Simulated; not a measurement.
# Lu3Al2Br2O5, a composed functional: a self-consistent calculation at fixed positions

Program: an electronic-structure code (development build), plane waves with its own PAW datasets. The cell is a known structure type with other elements put in, then strained and with its atoms displaced. It was generated, and needn't be a real material.

## Input

Lengths are in Å, energies in eV and positions fractional. Keys for the starting density, mixing and convergence are left out.

```yaml
crystal:
  lattice:
    - [-0.027478, 4.079717, 0.013268]
    - [3.999112, -0.027478, 0.00845]
    - [1.96014, 1.985803, -12.246174]
  atoms:
    - { symbol: Lu, position: [0.475595, 0.512963, 0.991707] }
    - { symbol: Lu, position: [0.406011, 0.373057, 0.325464] }
    - { symbol: Lu, position: [0.682144, 0.567716, 0.700609] }
    - { symbol: Al, position: [0.076324, 0.078599, 0.841626] }
    - { symbol: Al, position: [0.901585, 0.973647, 0.14087] }
    - { symbol: Br, position: [0.238906, 0.247153, 0.562554] }
    - { symbol: Br, position: [0.836112, 0.803912, 0.40362] }
    - { symbol: O, position: [0.563736, 0.17775, 0.813818] }
    - { symbol: O, position: [0.027669, 0.565134, 0.805607] }
    - { symbol: O, position: [0.354924, 0.964479, 0.173202] }
    - { symbol: O, position: [0.928883, 0.429199, 0.182355] }
    - { symbol: O, position: [0.984502, 0.01959, 0.99012] }
kpoints:
  mp_grid: { grid: [5, 5, 2], shift: [0.5, 0.5, 0.0] }
magnetization:
  spin_polarized: false
scf:
  occupations: { method: fermi_dirac }
  lower_state_search: "off"
hamiltonian:
  pseudopotentials: { kind: paw }
  xc: { exchange: r2scan, correlation: pbe }
basis:
  ecutwfc: 500
```

## Result

- Free energy: -53744.7504 eV per cell, -4478.7292 eV per atom (its zero depends on the PAW datasets)
- Energy extrapolated to zero smearing: -53744.6450 eV per cell
- Valence electrons: 125
- k-points at the start of the run: 26
- Spin: not polarised

Electrons near each atom are the smooth valence density's integral over a sphere (radii in Å: Lu 1.40, Al 1.40, Br 1.40, O 0.95). The spheres may overlap, only waves up to 11 Å⁻¹ are summed, and the values aren't ionic charges.

| Atom | Electrons |
|---|---|
| Lu 1 | 22.60 |
| Lu 2 | 22.66 |
| Lu 3 | 23.19 |
| Al 4 | 2.81 |
| Al 5 | 2.68 |
| Br 6 | 6.18 |
| Br 7 | 6.21 |
| O 8 | 5.81 |
| O 9 | 5.77 |
| O 10 | 5.66 |
| O 11 | 5.66 |
| O 12 | 5.78 |

Long-wave Fourier components of the smooth valence density, as its integral over the cell times exp(-iG·r), in electrons:

| h k l | d, Å | Re | Im |
|---|---|---|---|
| 0 0 1 | 12.257 | 12.7 | 2.45 |
| 0 0 2 | 6.128 | -13.8 | 8.10 |
| 0 0 3 | 4.086 | 37.9 | -7.80 |
| 1 0 0 | 4.028 | -32.7 | 3.22 |
| 1 0 1 | 4.020 | -29.8 | 1.62 |
| 0 1 0 | 3.949 | -44.6 | -9.27 |
| 0 1 1 | 3.944 | -17.5 | -5.03 |
| 1 0 -1 | 3.659 | 19.4 | -6.37 |
| 1 0 2 | 3.640 | 11.9 | -20.6 |
| 0 1 -1 | 3.598 | 11.1 | 12.2 |
| 0 1 2 | 3.586 | 21.0 | 0.48 |
| 1 0 -2 | 3.146 | -10.4 | -2.16 |
| 1 0 3 | 3.126 | -17.2 | 2.64 |
| 0 1 -2 | 3.105 | -1.15 | 6.34 |

This state isn't known to be the ground state.
